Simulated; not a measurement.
# SmMn2, PBE: a self-consistent calculation at fixed positions

Program: an electronic-structure code (development build), plane waves with its own PAW datasets. The cell is a known structure type with other elements put in, at an estimated volume. It was generated, and needn't be a real material.

## Input

Lengths are in Å, energies in eV and positions fractional. Keys for the starting density, mixing and convergence are left out.

```yaml
crystal:
  lattice:
    - [0.0, 4.02833803, 0.0]
    - [4.02833803, 0.0, 0.0]
    - [2.01416852, 2.01416852, -4.84677847]
  atoms:
    - { symbol: Sm, position: [0.0, 0.0, 0.0] }
    - { symbol: Mn, position: [0.75, 0.25, 0.5] }
    - { symbol: Mn, position: [0.25, 0.75, 0.5] }
kpoints:
  mp_grid: { grid: [5, 5, 4], shift: [0.5, 0.5, 0.5] }
magnetization:
  spin_polarized: true
scf:
  occupations: { method: fermi_dirac }
hamiltonian:
  pseudopotentials: { kind: paw }
  xc: pbe
basis:
  ecutwfc: 420
```

## Result

- Free energy: -16040.0549 eV per cell, -5346.6850 eV per atom (its zero depends on the PAW datasets)
- Energy extrapolated to zero smearing: -16039.9017 eV per cell
- Valence electrons: 46
- k-points at the start of the run: 30
- Spin: collinear
- Total spin moment of the cell: about 1.4 μB

Electrons near each atom are the smooth valence density's integral over a sphere (radii in Å: Sm 1.40, Mn 1.40). The spheres may overlap, only waves up to 11 Å⁻¹ are summed, and the values aren't ionic charges. The spin moments are the program's own, from other spheres that don't overlap.

| Atom | Electrons | Spin moment, μB |
|---|---|---|
| Sm 1 | 13.77 | -5.78 |
| Mn 2 | 14.02 | 3.70 |
| Mn 3 | 14.02 | 3.70 |

Long-wave Fourier components of the smooth valence density, as its integral over the cell times exp(-iG·r), in electrons:

| h k l | d, Å | Re | Im |
|---|---|---|---|
| 0 0 1 | 4.847 | -13.5 | 0.00 |
| 0 1 0 | 3.720 | 10.4 | 0.00 |
| 0 1 1 | 3.720 | 10.4 | 0.00 |
| 1 0 0 | 3.720 | 10.4 | 0.00 |
| 1 0 1 | 3.720 | 10.4 | 0.00 |
| 1 1 1 | 2.849 | -11.5 | 0.00 |
| 1 -1 0 | 2.849 | -11.5 | 0.00 |
| 0 1 2 | 2.521 | 7.22 | 0.00 |
| 1 0 2 | 2.521 | 7.22 | 0.00 |
| 0 1 -1 | 2.521 | 7.22 | 0.00 |
| 1 0 -1 | 2.521 | 7.22 | 0.00 |
| 1 1 0 | 2.456 | 25.0 | 0.00 |
| 1 1 2 | 2.456 | 25.0 | 0.00 |
| 1 -1 1 | 2.456 | 25.0 | 0.00 |

This state isn't known to be the ground state. An open f shell has many self-consistent states, and a run often ends in a higher one.
